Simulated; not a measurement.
# Zn4Ca2Sb4, r2SCAN: a self-consistent calculation at fixed positions

Program: an electronic-structure code (development build), plane waves with its own PAW datasets. The cell is a known structure type with other elements put in, at an estimated volume, with no exact symmetry. It was generated, and needn't be a real material.

## Input

Lengths are in Å, energies in eV and positions fractional. Keys for the starting density, mixing and convergence are left out.

```yaml
crystal:
  lattice:
    - [6.5578036, 3.76464248, 0.16838381]
    - [-2.10304334, 3.62107087, 0.0237487]
    - [0.12154537, 0.11626269, 7.37506549]
  atoms:
    - { symbol: Zn, position: [0.157759, 0.543108, 0.629154] }
    - { symbol: Zn, position: [0.651819, 0.997395, 0.636743] }
    - { symbol: Zn, position: [0.326043, 0.02513, 0.356506] }
    - { symbol: Zn, position: [0.829594, 0.489149, 0.372805] }
    - { symbol: Ca, position: [0.980999, 0.983686, 0.005461] }
    - { symbol: Ca, position: [0.506045, 0.493427, 0.023303] }
    - { symbol: Sb, position: [0.187001, 0.566237, 0.242348] }
    - { symbol: Sb, position: [0.665946, 0.937806, 0.255947] }
    - { symbol: Sb, position: [0.341378, 0.971073, 0.771984] }
    - { symbol: Sb, position: [0.830611, 0.47187, 0.75202] }
kpoints:
  mp_grid: { grid: [3, 4, 3], shift: [0.0, 0.5, 0.5] }
magnetization:
  spin_polarized: false
scf:
  occupations: { method: fermi_dirac, width: 0.0253 }
  lower_state_search: "off"
hamiltonian:
  pseudopotentials: { kind: paw }
  xc: r2scan
basis:
  ecutwfc: 500
```

## Result

- Free energy: -42946.5253 eV per cell, -4294.6525 eV per atom (its zero depends on the PAW datasets)
- Energy extrapolated to zero smearing: -42946.5253 eV per cell
- Valence electrons: 128
- k-points at the start of the run: 18
- Spin: not polarised

Electrons near each atom are the smooth valence density's integral over a sphere (radii in Å: Zn 1.40, Ca 1.40, Sb 1.40). The spheres may overlap, only waves up to 11 Å⁻¹ are summed, and the values aren't ionic charges.

| Atom | Electrons |
|---|---|
| Zn 1 | 11.23 |
| Zn 2 | 11.33 |
| Zn 3 | 11.39 |
| Zn 4 | 11.29 |
| Ca 5 | 8.50 |
| Ca 6 | 8.56 |
| Sb 7 | 13.40 |
| Sb 8 | 13.42 |
| Sb 9 | 13.36 |
| Sb 10 | 13.38 |

Long-wave Fourier components of the smooth valence density, as its integral over the cell times exp(-iG·r), in electrons:

| h k l | d, Å | Re | Im |
|---|---|---|---|
| 1 0 0 | 7.556 | -2.61 | 0.69 |
| 0 0 1 | 7.369 | -10.0 | -1.83 |
| 1 0 1 | 5.397 | -2.88 | 0.24 |
| 1 0 -1 | 5.162 | 1.08 | -2.62 |
| 0 1 0 | 4.187 | 0.32 | 9.89 |
| 2 0 0 | 3.778 | -27.0 | 1.09 |
| 0 0 2 | 3.685 | -32.8 | 0.38 |
| 1 -1 0 | 3.671 | -29.8 | -1.38 |
| 0 1 1 | 3.658 | 5.93 | 0.74 |
| 1 1 0 | 3.654 | -20.2 | -0.84 |
| 0 1 -1 | 3.623 | -3.20 | -0.27 |
| 2 0 1 | 3.424 | 12.9 | 7.90 |
| 1 0 2 | 3.371 | 3.33 | 1.62 |
| 1 1 1 | 3.315 | 33.3 | 0.27 |

This state isn't known to be the ground state.
